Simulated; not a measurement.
# Br12Pb4Cs4, r2SCAN: a self-consistent calculation at fixed positions

Program: an electronic-structure code (development build), plane waves with its own PAW datasets. The cell is disordered. It was generated, and needn't be a real material.

## Input

Lengths are in Å, energies in eV and positions fractional. Keys for the starting density, mixing and convergence are left out.

```yaml
crystal:
  lattice:
    - [8.803476, -0.740702, -0.708369]
    - [-2.058295, 10.124545, 0.497361]
    - [1.007522, -0.136848, 9.5961]
  atoms:
    - { symbol: Br, position: [0.443444, 0.480451, 0.502812] }
    - { symbol: Br, position: [0.218183, 0.550517, 0.761522] }
    - { symbol: Br, position: [0.186741, 0.590475, 0.066554] }
    - { symbol: Br, position: [0.553274, 0.413413, 0.076634] }
    - { symbol: Br, position: [0.273871, 0.033185, 0.445667] }
    - { symbol: Br, position: [0.644216, 0.239583, 0.293249] }
    - { symbol: Br, position: [0.813369, 0.903658, 0.388947] }
    - { symbol: Br, position: [0.074633, 0.767165, 0.670415] }
    - { symbol: Br, position: [0.280201, 0.918338, 0.169308] }
    - { symbol: Br, position: [0.119933, 0.309983, 0.590032] }
    - { symbol: Br, position: [0.380993, 0.749496, 0.538196] }
    - { symbol: Br, position: [0.511317, 0.774174, 0.24726] }
    - { symbol: Pb, position: [0.461692, 0.793795, 0.892699] }
    - { symbol: Pb, position: [0.822606, 0.017538, 0.693304] }
    - { symbol: Pb, position: [0.070914, 0.665175, 0.361122] }
    - { symbol: Pb, position: [0.687302, 0.087346, 0.002545] }
    - { symbol: Cs, position: [0.069442, 0.232569, 0.216092] }
    - { symbol: Cs, position: [0.87314, 0.775309, 0.026534] }
    - { symbol: Cs, position: [0.294412, 0.105658, 0.826427] }
    - { symbol: Cs, position: [0.771516, 0.420167, 0.722244] }
kpoints:
  mp_grid: { grid: [2, 2, 2], shift: [0.5, 0.0, 0.0] }
magnetization:
  spin_polarized: false
scf:
  occupations: { method: fermi_dirac }
  lower_state_search: "off"
hamiltonian:
  pseudopotentials: { kind: paw }
  xc: r2scan
basis:
  ecutwfc: 500
```

## Result

- Free energy: -103951.4551 eV per cell, -5197.5728 eV per atom (its zero depends on the PAW datasets)
- Energy extrapolated to zero smearing: -103951.1632 eV per cell
- Valence electrons: 176
- k-points at the start of the run: 4
- Spin: not polarised

Electrons near each atom are the smooth valence density's integral over a sphere (radii in Å: Br 1.40, Pb 1.40, Cs 1.40). The spheres may overlap, only waves up to 11 Å⁻¹ are summed, and the values aren't ionic charges.

| Atom | Electrons |
|---|---|
| Br 1 | 5.95 |
| Br 2 | 6.00 |
| Br 3 | 6.04 |
| Br 4 | 5.98 |
| Br 5 | 5.97 |
| Br 6 | 5.93 |
| Br 7 | 5.96 |
| Br 8 | 6.04 |
| Br 9 | 6.00 |
| Br 10 | 5.97 |
| Br 11 | 5.94 |
| Br 12 | 5.96 |
| Pb 13 | 11.78 |
| Pb 14 | 11.78 |
| Pb 15 | 11.66 |
| Pb 16 | 11.84 |
| Cs 17 | 6.67 |
| Cs 18 | 6.68 |
| Cs 19 | 6.67 |
| Cs 20 | 6.67 |

Long-wave Fourier components of the smooth valence density, as its integral over the cell times exp(-iG·r), in electrons:

| h k l | d, Å | Re | Im |
|---|---|---|---|
| 0 1 0 | 9.918 | 15.7 | 20.3 |
| 0 0 1 | 9.645 | 2.98 | 2.48 |
| 1 0 0 | 8.496 | -1.92 | -7.93 |
| 1 -1 0 | 7.606 | -20.0 | 17.2 |
| 0 1 1 | 6.989 | 10.3 | 2.08 |
| 0 1 -1 | 6.842 | 6.17 | -3.20 |
| 1 0 1 | 6.473 | -20.3 | 12.7 |
| 1 0 -1 | 6.281 | -13.5 | 12.2 |
| 1 -1 1 | 6.004 | -21.8 | 7.21 |
| 1 -1 -1 | 5.941 | 1.90 | 2.04 |
| 1 1 0 | 5.702 | 13.4 | 16.5 |
| 1 1 1 | 4.980 | -2.71 | 1.66 |
| 0 2 0 | 4.959 | -6.11 | -4.90 |
| 1 -2 0 | 4.936 | 7.42 | 22.5 |

This state isn't known to be the ground state.
